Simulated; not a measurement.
# K2Al2Te8, PBE: a self-consistent calculation at fixed positions

Program: an electronic-structure code (development build), plane waves with its own PAW datasets. The cell is a known structure type with other elements put in, at an estimated volume. It was generated, and needn't be a real material.

## Input

Lengths are in Å, energies in eV and positions fractional. Keys for the starting density, mixing and convergence are left out.

```yaml
crystal:
  lattice:
    - [6.362116, 0.0, 0.0]
    - [0.0, 6.362116, 0.0]
    - [0.0, 0.0, 7.767676]
  atoms:
    - { symbol: K, position: [0.0, 0.5, 0.5] }
    - { symbol: K, position: [0.5, 0.0, 0.5] }
    - { symbol: Al, position: [0.0, 0.0, 0.0] }
    - { symbol: Al, position: [0.5, 0.5, 0.0] }
    - { symbol: Te, position: [0.0, 0.0, 0.283] }
    - { symbol: Te, position: [0.5, 0.5, 0.717] }
    - { symbol: Te, position: [0.0, 0.0, 0.717] }
    - { symbol: Te, position: [0.5, 0.5, 0.283] }
    - { symbol: Te, position: [0.2984, 0.7984, 0.0] }
    - { symbol: Te, position: [0.2016, 0.2984, 0.0] }
    - { symbol: Te, position: [0.7016, 0.2016, 0.0] }
    - { symbol: Te, position: [0.7984, 0.7016, 0.0] }
kpoints:
  mp_grid: { grid: [3, 3, 3], shift: [0.5, 0.5, 0.5] }
magnetization:
  spin_polarized: false
scf:
  occupations: { method: fermi_dirac, width: 0.1199 }
  lower_state_search: "off"
hamiltonian:
  pseudopotentials: { kind: paw }
  xc: pbe
basis:
  ecutwfc: 420
```

## Result

- Free energy: -59976.8586 eV per cell, -4998.0715 eV per atom (its zero depends on the PAW datasets)
- Energy extrapolated to zero smearing: -59976.6362 eV per cell
- Valence electrons: 152
- k-points at the start of the run: 6
- Spin: not polarised

Electrons near each atom are the smooth valence density's integral over a sphere (radii in Å: K 1.40, Al 1.40, Te 1.40). The spheres may overlap, only waves up to 11 Å⁻¹ are summed, and the values aren't ionic charges.

| Atom | Electrons |
|---|---|
| K 1 | 7.84 |
| K 2 | 7.84 |
| Al 3 | 4.32 |
| Al 4 | 4.32 |
| Te 5 | 14.35 |
| Te 6 | 14.35 |
| Te 7 | 14.35 |
| Te 8 | 14.35 |
| Te 9 | 14.46 |
| Te 10 | 14.46 |
| Te 11 | 14.46 |
| Te 12 | 14.46 |

Long-wave Fourier components of the smooth valence density, as its integral over the cell times exp(-iG·r), in electrons:

| h k l | d, Å | Re | Im |
|---|---|---|---|
| 0 0 1 | 7.768 | 35.0 | 0.00 |
| 1 1 0 | 4.499 | 34.8 | 0.00 |
| 1 -1 0 | 4.499 | 34.8 | 0.00 |
| 1 1 1 | 3.893 | 1.15 | 0.00 |
| 1 1 -1 | 3.893 | 1.15 | 0.00 |
| 1 -1 1 | 3.893 | 1.15 | 0.00 |
| 1 -1 -1 | 3.893 | 1.15 | 0.00 |
| 0 0 2 | 3.884 | 18.4 | 0.00 |
| 0 2 0 | 3.181 | 19.2 | 0.00 |
| 2 0 0 | 3.181 | 19.2 | 0.00 |
| 0 2 1 | 2.944 | -46.5 | 0.00 |
| 0 2 -1 | 2.944 | -46.5 | 0.00 |
| 2 0 1 | 2.944 | -46.5 | 0.00 |
| 2 0 -1 | 2.944 | -46.5 | 0.00 |

This state isn't known to be the ground state.
